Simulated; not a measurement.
# K2NaRuF6, PBE: a self-consistent calculation at fixed positions

Program: an electronic-structure code (development build), plane waves with its own PAW datasets. The cell is a known structure type with other elements put in, at an estimated volume. It was generated, and needn't be a real material.

## Input

Lengths are in Å, energies in eV and positions fractional. Keys for the starting density, mixing and convergence are left out.

```yaml
crystal:
  lattice:
    - [0.0, 4.029834, 4.029834]
    - [4.029834, 0.0, 4.029834]
    - [4.029834, 4.029834, 0.0]
  atoms:
    - { symbol: K, position: [0.25, 0.25, 0.25] }
    - { symbol: K, position: [0.75, 0.75, 0.75] }
    - { symbol: Na, position: [0.5, 0.5, 0.5] }
    - { symbol: Ru, position: [0.0, 0.0, 0.0] }
    - { symbol: F, position: [0.7775, 0.2225, 0.2225] }
    - { symbol: F, position: [0.2225, 0.7775, 0.2225] }
    - { symbol: F, position: [0.2225, 0.7775, 0.7775] }
    - { symbol: F, position: [0.7775, 0.2225, 0.7775] }
    - { symbol: F, position: [0.2225, 0.2225, 0.7775] }
    - { symbol: F, position: [0.7775, 0.7775, 0.2225] }
kpoints:
  mp_grid: { grid: [4, 4, 4], shift: [0.0, 0.0, 0.0] }
magnetization:
  spin_polarized: false
scf:
  occupations: { method: fermi_dirac }
  lower_state_search: "off"
hamiltonian:
  pseudopotentials: { kind: paw }
  xc: pbe
basis:
  ecutwfc: 420
```

## Result

- Free energy: -15294.1756 eV per cell, -1529.4176 eV per atom (its zero depends on the PAW datasets)
- Energy extrapolated to zero smearing: -15294.0522 eV per cell
- Valence electrons: 85
- k-points at the start of the run: 8
- Spin: not polarised

Electrons near each atom are the smooth valence density's integral over a sphere (radii in Å: K 1.40, Na 1.40, Ru 1.40, F 0.96). The spheres may overlap, only waves up to 11 Å⁻¹ are summed, and the values aren't ionic charges.

| Atom | Electrons |
|---|---|
| K 1 | 7.85 |
| K 2 | 7.85 |
| Na 3 | 8.54 |
| Ru 4 | 17.84 |
| F 5 | 6.85 |
| F 6 | 6.85 |
| F 7 | 6.85 |
| F 8 | 6.85 |
| F 9 | 6.85 |
| F 10 | 6.85 |

Long-wave Fourier components of the smooth valence density, as its integral over the cell times exp(-iG·r), in electrons:

| h k l | d, Å | Re | Im |
|---|---|---|---|
| 0 0 1 | 4.653 | 11.5 | 0.00 |
| 0 1 0 | 4.653 | 11.5 | 0.00 |
| 1 0 0 | 4.653 | 11.5 | 0.00 |
| 1 1 1 | 4.653 | 11.5 | 0.00 |
| 0 1 1 | 4.030 | 19.7 | 0.00 |
| 1 0 1 | 4.030 | 19.7 | 0.00 |
| 1 1 0 | 4.030 | 19.7 | 0.00 |
| 0 1 -1 | 2.849 | 15.8 | 0.00 |
| 1 0 -1 | 2.849 | 15.8 | 0.00 |
| 1 1 2 | 2.849 | 15.8 | 0.00 |
| 1 2 1 | 2.849 | 15.8 | 0.00 |
| 1 -1 0 | 2.849 | 15.8 | 0.00 |
| 2 1 1 | 2.849 | 15.8 | 0.00 |
| 0 1 2 | 2.430 | 0.26 | 0.00 |

This state isn't known to be the ground state.
